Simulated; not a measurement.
# AgCd2Li, r2SCAN: a self-consistent calculation at fixed positions

Program: an electronic-structure code (development build), plane waves with its own PAW datasets. The cell is a known structure type with other elements put in, then strained and with its atoms displaced. It was generated, and needn't be a real material.

## Input

Lengths are in Å, energies in eV and positions fractional. Keys for the starting density, mixing and convergence are left out.

```yaml
crystal:
  lattice:
    - [0.005486, 3.290077, 3.314729]
    - [3.31756, -0.007883, 3.328098]
    - [3.31598, 3.301866, -0.006303]
  atoms:
    - { symbol: Ag, position: [0.985631, 0.02039, 0.994302] }
    - { symbol: Cd, position: [0.271226, 0.260317, 0.236079] }
    - { symbol: Cd, position: [0.785331, 0.767866, 0.725636] }
    - { symbol: Li, position: [0.530784, 0.483018, 0.468289] }
kpoints:
  mp_grid: { grid: [5, 5, 5], shift: [0.5, 0.0, 0.5] }
magnetization:
  spin_polarized: false
scf:
  occupations: { method: fermi_dirac }
  lower_state_search: "off"
hamiltonian:
  pseudopotentials: { kind: paw }
  xc: r2scan
basis:
  ecutwfc: 500
```

## Result

- Free energy: -24346.1842 eV per cell, -6086.5461 eV per atom (its zero depends on the PAW datasets)
- Energy extrapolated to zero smearing: -24346.1681 eV per cell
- Valence electrons: 62
- k-points at the start of the run: 63
- Spin: not polarised

Electrons near each atom are the smooth valence density's integral over a sphere (radii in Å: Ag 1.40, Cd 1.40, Li 1.40). The spheres may overlap, only waves up to 11 Å⁻¹ are summed, and the values aren't ionic charges.

| Atom | Electrons |
|---|---|
| Ag 1 | 18.15 |
| Cd 2 | 18.78 |
| Cd 3 | 18.78 |
| Li 4 | 2.72 |

Long-wave Fourier components of the smooth valence density, as its integral over the cell times exp(-iG·r), in electrons:

| h k l | d, Å | Re | Im |
|---|---|---|---|
| 0 1 0 | 3.834 | 13.2 | -2.18 |
| 0 0 1 | 3.832 | 11.6 | -0.03 |
| 1 1 1 | 3.822 | 11.5 | -0.12 |
| 1 0 0 | 3.813 | 13.8 | 1.50 |
| 1 1 0 | 3.325 | -12.2 | 6.88 |
| 0 1 1 | 3.314 | -13.3 | -1.56 |
| 1 0 1 | 3.300 | -13.2 | 3.36 |
| 1 2 1 | 2.350 | 32.9 | -6.07 |
| 0 1 -1 | 2.349 | 33.1 | -6.35 |
| 1 0 -1 | 2.345 | 32.5 | -6.49 |
| 1 1 2 | 2.340 | 33.5 | 0.27 |
| 1 -1 0 | 2.337 | 33.2 | -0.24 |
| 2 1 1 | 2.335 | 32.3 | -6.18 |
| 1 2 0 | 2.007 | 5.18 | -0.81 |

This state isn't known to be the ground state.
